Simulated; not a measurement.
# I4Tl2Ag2Rb2O6C2H2, a composed functional: a self-consistent calculation at fixed positions

Program: an electronic-structure code (development build), plane waves with its own PAW datasets. The cell is a stack of two films. It was generated, and needn't be a real material.

## Input

Lengths are in Å, energies in eV and positions fractional. Keys for the starting density, mixing and convergence are left out.

```yaml
crystal:
  lattice:
    - [6.524743, -0.004717, 0.009555]
    - [2.349455, 7.202215, 0.012819]
    - [0.014702, 0.013069, 10.027701]
  atoms:
    - { symbol: I, position: [0.183494, 0.177864, 0.403127] }
    - { symbol: I, position: [0.757556, 0.741568, 0.483106] }
    - { symbol: I, position: [0.34775, 0.61587, 0.186194] }
    - { symbol: I, position: [0.776211, 0.038137, 0.108312] }
    - { symbol: Tl, position: [0.646991, 0.279996, 0.445593] }
    - { symbol: Tl, position: [0.877122, 0.506715, 0.149137] }
    - { symbol: Ag, position: [0.381664, 0.004922, 0.150702] }
    - { symbol: Ag, position: [0.151004, 0.78071, 0.444491] }
    - { symbol: Rb, position: [0.864301, 0.906372, 0.860378] }
    - { symbol: Rb, position: [0.243635, 0.198082, 0.70823] }
    - { symbol: O, position: [0.330639, 0.980283, 0.932776] }
    - { symbol: O, position: [0.789987, 0.125743, 0.629497] }
    - { symbol: O, position: [0.290261, 0.677048, 0.696035] }
    - { symbol: O, position: [0.830125, 0.432698, 0.869576] }
    - { symbol: O, position: [0.673738, 0.683595, 0.692801] }
    - { symbol: O, position: [0.444137, 0.424533, 0.865848] }
    - { symbol: C, position: [0.465168, 0.742125, 0.648445] }
    - { symbol: C, position: [0.653431, 0.367649, 0.913965] }
    - { symbol: H, position: [0.371665, 0.596676, 0.763915] }
    - { symbol: H, position: [0.752577, 0.516543, 0.79906] }
kpoints:
  mp_grid: { grid: [3, 3, 2], shift: [0.0, 0.5, 0.5] }
magnetization:
  spin_polarized: false
scf:
  occupations: { method: fermi_dirac }
  lower_state_search: "off"
hamiltonian:
  pseudopotentials: { kind: paw }
  xc: { exchange: { pbe: 0.6, slater: 0.4 }, correlation: pbesol }
basis:
  ecutwfc: 420
```

## Result

- Free energy: -77714.1132 eV per cell, -3885.7057 eV per atom (its zero depends on the PAW datasets)
- Energy extrapolated to zero smearing: -77713.8402 eV per cell
- Valence electrons: 196
- k-points at the start of the run: 9
- Spin: not polarised

Electrons near each atom are the smooth valence density's integral over a sphere (radii in Å: I 1.40, Tl 1.40, Ag 1.40, Rb 1.40, O 0.95, C 1.06, H 0.66). The spheres may overlap, only waves up to 11 Å⁻¹ are summed, and the values aren't ionic charges.

| Atom | Electrons |
|---|---|
| I 1 | 15.07 |
| I 2 | 15.03 |
| I 3 | 15.02 |
| I 4 | 15.11 |
| Tl 5 | 11.19 |
| Tl 6 | 11.13 |
| Ag 7 | 17.92 |
| Ag 8 | 17.86 |
| Rb 9 | 7.56 |
| Rb 10 | 7.47 |
| O 11 | 5.33 |
| O 12 | 5.38 |
| O 13 | 5.88 |
| O 14 | 5.86 |
| O 15 | 5.78 |
| O 16 | 5.68 |
| C 17 | 4.26 |
| C 18 | 4.13 |
| H 19 | 1.10 |
| H 20 | 1.04 |

Long-wave Fourier components of the smooth valence density, as its integral over the cell times exp(-iG·r), in electrons:

| h k l | d, Å | Re | Im |
|---|---|---|---|
| 0 0 1 | 10.028 | -11.4 | -23.4 |
| 0 1 0 | 7.204 | 16.4 | 14.4 |
| 1 0 0 | 6.205 | -9.50 | -1.91 |
| 0 1 1 | 5.858 | 4.17 | -21.7 |
| 0 1 -1 | 5.843 | 1.74 | -0.99 |
| 1 1 0 | 5.643 | 7.55 | -7.67 |
| 1 0 1 | 5.281 | -28.1 | 6.60 |
| 1 0 -1 | 5.271 | 1.32 | 7.61 |
| 0 0 2 | 5.014 | 10.2 | -9.78 |
| 1 1 1 | 4.926 | -3.58 | 1.82 |
| 1 1 -1 | 4.910 | -1.75 | -4.49 |
| 0 1 2 | 4.120 | 26.1 | -7.29 |
| 1 -1 0 | 4.114 | -4.19 | -11.1 |
| 0 1 -2 | 4.110 | 2.58 | 11.9 |

This state isn't known to be the ground state.
